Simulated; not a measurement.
# IYbBi2O4, PBE: a self-consistent calculation at fixed positions

Program: an electronic-structure code (development build), plane waves with its own PAW datasets. The cell matches entry 1526555 of the Crystallography Open Database, at 1.010 times its volume per atom.

## Input

Lengths are in Å, energies in eV and positions fractional. Keys for the starting density, mixing and convergence are left out.

```yaml
crystal:
  lattice:
    - [3.88718954, 0.0, 0.0]
    - [0.0, 3.88718954, 0.0]
    - [0.0, 0.0, 9.57803504]
  atoms:
    - { symbol: I, position: [0.0, 0.0, 0.5] }
    - { symbol: Yb, position: [0.0, 0.0, 0.0] }
    - { symbol: Bi, position: [0.5, 0.5, 0.7429] }
    - { symbol: Bi, position: [0.5, 0.5, 0.2571] }
    - { symbol: O, position: [0.5, 0.0, 0.862] }
    - { symbol: O, position: [0.0, 0.5, 0.862] }
    - { symbol: O, position: [0.5, 0.0, 0.138] }
    - { symbol: O, position: [0.0, 0.5, 0.138] }
kpoints:
  mp_grid: { grid: [5, 5, 2], shift: [0.0, 0.0, 0.5] }
magnetization:
  spin_polarized: true
scf:
  occupations: { method: fermi_dirac }
hamiltonian:
  pseudopotentials: { kind: paw }
  xc: pbe
basis:
  ecutwfc: 420
```

## Result

- Free energy: -48374.4951 eV per cell, -6046.8119 eV per atom (its zero depends on the PAW datasets)
- Energy extrapolated to zero smearing: -48374.4200 eV per cell
- Valence electrons: 95
- k-points at the start of the run: 6
- Spin: collinear
- Total spin moment of the cell: about 1.0 μB

Electrons near each atom are the smooth valence density's integral over a sphere (radii in Å: I 1.40, Yb 1.40, Bi 1.40, O 0.95). The spheres may overlap, only waves up to 11 Å⁻¹ are summed, and the values aren't ionic charges. The spin moments are the program's own, from other spheres that don't overlap.

| Atom | Electrons | Spin moment, μB |
|---|---|---|
| I 1 | 15.12 | 0.01 |
| Yb 2 | 22.05 | 0.80 |
| Bi 3 | 12.71 | 0.00 |
| Bi 4 | 12.71 | 0.00 |
| O 5 | 5.68 | 0.04 |
| O 6 | 5.68 | 0.04 |
| O 7 | 5.68 | 0.04 |
| O 8 | 5.68 | 0.04 |

Long-wave Fourier components of the smooth valence density, as its integral over the cell times exp(-iG·r), in electrons:

| h k l | d, Å | Re | Im |
|---|---|---|---|
| 0 0 1 | 9.578 | 20.7 | 0.00 |
| 0 0 2 | 4.789 | 7.95 | 0.00 |
| 0 1 0 | 3.887 | 11.3 | 0.00 |
| 1 0 0 | 3.887 | 11.3 | 0.00 |
| 0 1 1 | 3.602 | 7.29 | 0.00 |
| 0 1 -1 | 3.602 | 7.29 | 0.00 |
| 1 0 1 | 3.602 | 7.29 | 0.00 |
| 1 0 -1 | 3.602 | 7.29 | 0.00 |
| 0 0 3 | 3.193 | -7.57 | 0.00 |
| 0 1 2 | 3.018 | 42.3 | 0.00 |
| 0 1 -2 | 3.018 | 42.3 | 0.00 |
| 1 0 2 | 3.018 | 42.3 | 0.00 |
| 1 0 -2 | 3.018 | 42.3 | 0.00 |
| 1 1 0 | 2.749 | 22.0 | 0.00 |

This state isn't known to be the ground state.
